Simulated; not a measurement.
# MnFe2Ge, r2SCAN: a self-consistent calculation at fixed positions

Program: an electronic-structure code (development build), plane waves with its own PAW datasets. The cell is a known structure type with other elements put in, then strained and with its atoms displaced. It was generated, and needn't be a real material.

## Input

Lengths are in Å, energies in eV and positions fractional. Keys for the starting density, mixing and convergence are left out.

```yaml
crystal:
  lattice:
    - [-0.071427, 2.802282, 2.803973]
    - [2.900592, -0.124997, 2.857542]
    - [2.796781, 2.752041, -0.021186]
  atoms:
    - { symbol: Mn, position: [0.001742, 0.005662, 0.987649] }
    - { symbol: Fe, position: [0.253633, 0.250423, 0.244673] }
    - { symbol: Fe, position: [0.744405, 0.739001, 0.753734] }
    - { symbol: Ge, position: [0.508529, 0.504777, 0.490155] }
kpoints:
  mp_grid: { grid: [5, 5, 6], shift: [0.5, 0.5, 0.0] }
magnetization:
  spin_polarized: false
scf:
  occupations: { method: fermi_dirac, width: 0.026 }
  lower_state_search: "off"
hamiltonian:
  pseudopotentials: { kind: paw }
  xc: r2scan
basis:
  ecutwfc: 500
```

## Result

- Free energy: -17176.3268 eV per cell, -4294.0817 eV per atom (its zero depends on the PAW datasets)
- Energy extrapolated to zero smearing: -17176.3139 eV per cell
- Valence electrons: 61
- k-points at the start of the run: 76
- Spin: not polarised

Electrons near each atom are the smooth valence density's integral over a sphere (radii in Å: Mn 1.40, Fe 1.40, Ge 1.40). The spheres may overlap, only waves up to 11 Å⁻¹ are summed, and the values aren't ionic charges.

| Atom | Electrons |
|---|---|
| Mn 1 | 14.91 |
| Fe 2 | 16.17 |
| Fe 3 | 16.18 |
| Ge 4 | 13.47 |

Long-wave Fourier components of the smooth valence density, as the integral over the cell of the density times exp(-iG·r), in electrons:

| h k l | d, Å | Re | Im |
|---|---|---|---|
| 0 1 0 | 3.405 | -0.04 | -0.12 |
| 1 0 0 | 3.320 | 0.15 | 0.43 |
| 0 0 1 | 3.245 | 1.51 | 0.23 |
| 1 1 1 | 3.212 | 1.70 | 0.59 |
| 0 1 1 | 2.880 | -2.81 | -0.13 |
| 1 1 0 | 2.841 | -2.77 | -2.15 |
| 1 0 1 | 2.835 | -2.81 | 0.51 |
| 1 -1 0 | 2.085 | 32.7 | -0.46 |
| 0 1 -1 | 2.033 | 31.8 | -1.05 |
| 1 2 1 | 2.033 | 31.8 | 0.90 |
| 1 0 -1 | 2.012 | 31.5 | -1.48 |
| 2 1 1 | 1.981 | 31.1 | 0.44 |
| 1 1 2 | 1.962 | 30.7 | 1.89 |
| 0 2 1 | 1.772 | 0.56 | 0.07 |

This state isn't known to be the ground state. Spin polarisation was switched off, and a magnetic state may lie much lower.
